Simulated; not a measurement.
# Pd2F4, a composed functional: a self-consistent calculation at fixed positions

Program: an electronic-structure code (development build), plane waves with its own PAW datasets. The cell is a crystal's, with a point defect. It was generated, and needn't be a real material.

## Input

Lengths are in Å, energies in eV and positions fractional. Keys for the starting density, mixing and convergence are left out.

```yaml
crystal:
  lattice:
    - [4.879792, 0.011581, 0.003201]
    - [0.011581, 4.899554, -0.002089]
    - [0.002189, -0.001429, 3.338075]
  atoms:
    - { symbol: Pd, position: [0.000593, 0.981617, 0.954995] }
    - { symbol: F, position: [0.520527, 0.493935, 0.45966] }
    - { symbol: Pd, position: [0.325945, 0.311378, 0.011368] }
    - { symbol: F, position: [0.193017, 0.811197, 0.533655] }
    - { symbol: F, position: [0.690063, 0.685066, 0.992807] }
    - { symbol: F, position: [0.808429, 0.183737, 0.498655] }
kpoints:
  mp_grid: { grid: [2, 2, 4], shift: [0, 0, 0] }
magnetization:
  spin_polarized: false
scf:
  occupations: { method: fermi_dirac }
hamiltonian:
  pseudopotentials: { kind: paw }
  xc: { exchange: pbe, correlation: pbe, exx: { coeff: 0.119 } }
basis:
  ecutwfc: 420
```

## Result

The hybrid ran on the mesh above. Its free energy and density were then corrected to a 4×4×5 mesh, by adding the change that a PBE run showed between the two meshes.

- Free energy: -17171.1006 eV per cell, -2861.8501 eV per atom (its zero depends on the PAW datasets)
- Valence electrons: 64
- k-points at the start of the run: 12
- Spin: not polarised

Electrons near each atom are the smooth valence density's integral over a sphere (radii in Å: Pd 1.40, F 0.96). The spheres may overlap, only waves up to 11 Å⁻¹ are summed, and the values aren't ionic charges.

| Atom | Electrons |
|---|---|
| Pd 1 | 17.45 |
| F 2 | 6.64 |
| Pd 3 | 17.17 |
| F 4 | 6.69 |
| F 5 | 6.62 |
| F 6 | 6.63 |

Long-wave Fourier components of the smooth valence density, as the integral over the cell of the density times exp(-iG·r), in electrons:

| h k l | d, Å | Re | Im |
|---|---|---|---|
| 0 1 0 | 4.899 | 5.16 | -6.37 |
| 1 0 0 | 4.880 | 3.79 | -6.49 |
| 1 1 0 | 3.466 | 17.2 | 6.40 |
| 1 -1 0 | 3.449 | 28.3 | -3.61 |
| 0 0 1 | 3.338 | 13.3 | 2.59 |
| 0 1 -1 | 2.760 | 7.54 | -8.77 |
| 0 1 1 | 2.758 | 2.82 | 0.92 |
| 1 0 1 | 2.757 | 5.15 | -0.76 |
| 1 0 -1 | 2.753 | 4.48 | -10.5 |
| 0 2 0 | 2.450 | -2.82 | 5.49 |
| 2 0 0 | 2.440 | -2.08 | 3.29 |
| 1 1 1 | 2.405 | -14.1 | 7.78 |
| 1 1 -1 | 2.404 | -14.8 | 2.35 |
| 1 -1 1 | 2.401 | 26.1 | -1.27 |

This state isn't known to be the ground state.
